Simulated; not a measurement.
# Ce3Li8, r2SCAN: a self-consistent calculation at fixed positions

Program: an electronic-structure code (development build), plane waves with its own PAW datasets. The cell is a known structure type with other elements put in, then strained and with its atoms displaced. It was generated, and needn't be a real material.

## Input

Lengths are in Å, energies in eV and positions fractional. Keys for the starting density, mixing and convergence are left out.

```yaml
crystal:
  lattice:
    - [0.018129, 6.695577, -0.007028]
    - [4.416575, 0.011773, 0.004452]
    - [2.209959, 3.361256, -7.332762]
  atoms:
    - { symbol: Ce, position: [0.998409, 0.026114, 0.008159] }
    - { symbol: Ce, position: [0.387542, 0.889102, 0.252188] }
    - { symbol: Ce, position: [0.615735, 0.118962, 0.728364] }
    - { symbol: Li, position: [0.6731, 0.498606, 0.99981] }
    - { symbol: Li, position: [0.31956, 0.471268, 0.004346] }
    - { symbol: Li, position: [0.202481, 0.219803, 0.594361] }
    - { symbol: Li, position: [0.792848, 0.797498, 0.427012] }
    - { symbol: Li, position: [0.610419, 0.309252, 0.354533] }
    - { symbol: Li, position: [0.019406, 0.337621, 0.326504] }
    - { symbol: Li, position: [0.356756, 0.663382, 0.670175] }
    - { symbol: Li, position: [0.941415, 0.668635, 0.670347] }
kpoints:
  mp_grid: { grid: [3, 4, 3], shift: [0.5, 0.0, 0.5] }
magnetization:
  spin_polarized: false
scf:
  occupations: { method: fermi_dirac }
  lower_state_search: standard
hamiltonian:
  pseudopotentials: { kind: paw }
  xc: r2scan
basis:
  ecutwfc: 500
```

## Result

- Free energy: -21405.3311 eV per cell, -1945.9392 eV per atom (its zero depends on the PAW datasets)
- Energy extrapolated to zero smearing: -21404.9071 eV per cell
- Valence electrons: 60
- k-points at the start of the run: 19
- Spin: not polarised

Electrons near each atom are the smooth valence density's integral over a sphere (radii in Å: Ce 1.40, Li 1.40). The spheres may overlap, only waves up to 11 Å⁻¹ are summed, and the values aren't ionic charges.

| Atom | Electrons |
|---|---|
| Ce 1 | 9.29 |
| Ce 2 | 9.31 |
| Ce 3 | 9.34 |
| Li 4 | 2.86 |
| Li 5 | 2.89 |
| Li 6 | 2.76 |
| Li 7 | 2.82 |
| Li 8 | 2.84 |
| Li 9 | 2.77 |
| Li 10 | 2.81 |
| Li 11 | 2.76 |

Long-wave Fourier components of the smooth valence density, as its integral over the cell times exp(-iG·r), in electrons:

| h k l | d, Å | Re | Im |
|---|---|---|---|
| 0 0 1 | 7.332 | 3.75 | -0.15 |
| 1 0 1 | 6.095 | -1.34 | -1.39 |
| 1 0 0 | 6.086 | -4.23 | 0.45 |
| 0 1 0 | 4.231 | 9.97 | -2.08 |
| 0 1 1 | 4.226 | 7.55 | -1.76 |
| 1 0 2 | 3.952 | 9.43 | 0.87 |
| 1 0 -1 | 3.944 | 8.87 | -0.87 |
| 1 1 1 | 3.696 | -2.50 | -2.08 |
| 1 -1 0 | 3.678 | -2.31 | 0.81 |
| 0 0 2 | 3.666 | -3.59 | -2.22 |
| 2 0 1 | 3.348 | 10.8 | -1.20 |
| 1 1 0 | 3.301 | 2.74 | -0.02 |
| 1 1 2 | 3.300 | 7.22 | 0.03 |
| 1 -1 1 | 3.291 | 5.97 | 1.23 |

This state isn't known to be the ground state.
